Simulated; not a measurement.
# S4Nb2Na, PBE with spin-orbit coupling: a self-consistent calculation at fixed positions

Program: an electronic-structure code (development build), plane waves with its own PAW datasets. The cell is a crystal's, with a point defect. It was generated, and needn't be a real material.

## Input

Lengths are in Å, energies in eV and positions fractional. Keys for the starting density, mixing and convergence are left out.

```yaml
crystal:
  lattice:
    - [1.713006, 2.974638, -0.009094]
    - [-1.717148, 2.97703, -0.012681]
    - [0.015472, -0.054231, 14.698146]
  atoms:
    - { symbol: S, position: [0.436113, 0.310692, 0.136103] }
    - { symbol: S, position: [0.574758, 0.653164, 0.638992] }
    - { symbol: S, position: [0.33753, 0.313666, 0.393145] }
    - { symbol: S, position: [0.686019, 0.686358, 0.860948] }
    - { symbol: Nb, position: [0.992232, 0.892187, 0.246974], spin: 1, spin_axis: [0.00105, -0.00369, 0.99999] }
    - { symbol: Nb, position: [0.937645, 0.025819, 0.763639], spin: 1, spin_axis: [0.00105, -0.00369, 0.99999] }
    - { symbol: Na, position: [0.018898, 0.946005, 0.982868] }
kpoints:
  mp_grid: { grid: [6, 6, 2], shift: [0.0, 0.0, 0.5] }
magnetization:
  noncollinear: true
  spin_orbit: true
scf:
  occupations: { method: fermi_dirac }
hamiltonian:
  pseudopotentials: { kind: paw_fr }
  xc: pbe
basis:
  ecutwfc: 420
```

## Result

- Free energy: -14205.8655 eV per cell, -2029.4094 eV per atom (its zero depends on the PAW datasets)
- Energy extrapolated to zero smearing: -14205.7880 eV per cell
- Valence electrons: 59
- k-points at the start of the run: 72
- Spin: spinor wavefunctions, with every site's spin moment under 0.01 μB

Electrons near each atom are the smooth valence density's integral over a sphere (radii in Å: S 1.32, Nb 1.40, Na 1.40). The spheres may overlap, only waves up to 11 Å⁻¹ are summed, and the values aren't ionic charges.

| Atom | Electrons |
|---|---|
| S 1 | 5.47 |
| S 2 | 5.15 |
| S 3 | 4.97 |
| S 4 | 5.68 |
| Nb 5 | 11.12 |
| Nb 6 | 11.36 |
| Na 7 | 8.41 |

Long-wave Fourier components of the smooth valence density, as its integral over the cell times exp(-iG·r), in electrons:

| h k l | d, Å | Re | Im |
|---|---|---|---|
| 0 0 1 | 14.698 | 9.28 | 1.83 |
| 0 0 2 | 7.349 | -15.9 | 3.20 |
| 0 0 3 | 4.899 | 2.38 | 0.75 |
| 0 0 4 | 3.675 | 9.19 | 3.33 |
| 1 1 0 | 2.976 | 15.0 | 7.64 |
| 0 1 0 | 2.974 | 13.6 | 5.09 |
| 1 0 0 | 2.970 | 12.4 | 2.53 |
| 0 0 5 | 2.940 | 10.2 | 1.00 |
| 1 1 -1 | 2.921 | -2.35 | 0.16 |
| 0 1 -1 | 2.918 | 8.84 | 1.07 |
| 1 1 1 | 2.912 | 15.8 | 4.16 |
| 1 0 -1 | 2.912 | 14.1 | 0.86 |
| 0 1 1 | 2.912 | 5.63 | 4.13 |
| 1 0 1 | 2.910 | 0.66 | 1.57 |

This state isn't known to be the ground state.
